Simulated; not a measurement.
# F6Cr2Pd2, revPBE: a self-consistent calculation at fixed positions

Program: an electronic-structure code (development build), plane waves with its own PAW datasets. The cell is a known structure type with other elements put in, at an estimated volume. It was generated, and needn't be a real material.

## Input

Lengths are in Å, energies in eV and positions fractional. Keys for the starting density, mixing and convergence are left out.

```yaml
crystal:
  lattice:
    - [-0.33587356, 5.2135863, 0.0]
    - [2.44034241, 2.60679315, 3.83892567]
    - [2.44034241, 2.60679315, -3.83892567]
  atoms:
    - { symbol: F, position: [0.963, 0.239, 0.239] }
    - { symbol: F, position: [0.037, 0.761, 0.761] }
    - { symbol: F, position: [0.5, 0.2305, 0.7695] }
    - { symbol: F, position: [0.5, 0.7695, 0.2305] }
    - { symbol: F, position: [0.442, 0.278, 0.278] }
    - { symbol: F, position: [0.558, 0.722, 0.722] }
    - { symbol: Cr, position: [0.5, 0.5, 0.5] }
    - { symbol: Pd, position: [0.0, 0.2516, 0.7484] }
    - { symbol: Pd, position: [0.0, 0.7484, 0.2516] }
    - { symbol: Cr, position: [0.5, 0.0, 0.0] }
kpoints:
  mp_grid: { grid: [5, 4, 4], shift: [0.0, 0.5, 0.5] }
magnetization:
  spin_polarized: false
scf:
  occupations: { method: fermi_dirac }
  lower_state_search: "off"
hamiltonian:
  pseudopotentials: { kind: paw }
  xc: revpbe
basis:
  ecutwfc: 420
```

## Result

- Free energy: -25569.6540 eV per cell, -2556.9654 eV per atom (its zero depends on the PAW datasets)
- Energy extrapolated to zero smearing: -25569.4188 eV per cell
- Valence electrons: 106
- k-points at the start of the run: 26
- Spin: not polarised

Electrons near each atom are the smooth valence density's integral over a sphere (radii in Å: F 0.96, Cr 1.40, Pd 1.40). The spheres may overlap, only waves up to 11 Å⁻¹ are summed, and the values aren't ionic charges.

| Atom | Electrons |
|---|---|
| F 1 | 6.79 |
| F 2 | 6.79 |
| F 3 | 6.80 |
| F 4 | 6.80 |
| F 5 | 6.85 |
| F 6 | 6.85 |
| Cr 7 | 15.15 |
| Pd 8 | 17.10 |
| Pd 9 | 17.10 |
| Cr 10 | 15.29 |

Long-wave Fourier components of the smooth valence density, as its integral over the cell times exp(-iG·r), in electrons:

| h k l | d, Å | Re | Im |
|---|---|---|---|
| 1 0 1 | 4.313 | -0.44 | 0.00 |
| 1 1 0 | 4.313 | -0.44 | 0.00 |
| 0 0 1 | 4.309 | -0.08 | 0.00 |
| 0 1 0 | 4.309 | -0.08 | 0.00 |
| 0 1 -1 | 3.839 | 6.01 | 0.00 |
| 1 0 0 | 3.808 | -5.22 | 0.00 |
| 1 1 1 | 3.571 | -4.96 | 0.00 |
| 1 1 -1 | 2.704 | -28.7 | 0.00 |
| 1 -1 1 | 2.704 | -28.7 | 0.00 |
| 1 0 2 | 2.615 | -27.5 | 0.00 |
| 1 2 0 | 2.615 | -27.5 | 0.00 |
| 2 1 1 | 2.607 | 30.3 | 0.00 |
| 0 1 1 | 2.603 | 28.5 | 0.00 |
| 1 2 -1 | 2.297 | 4.86 | 0.00 |

This state isn't known to be the ground state.
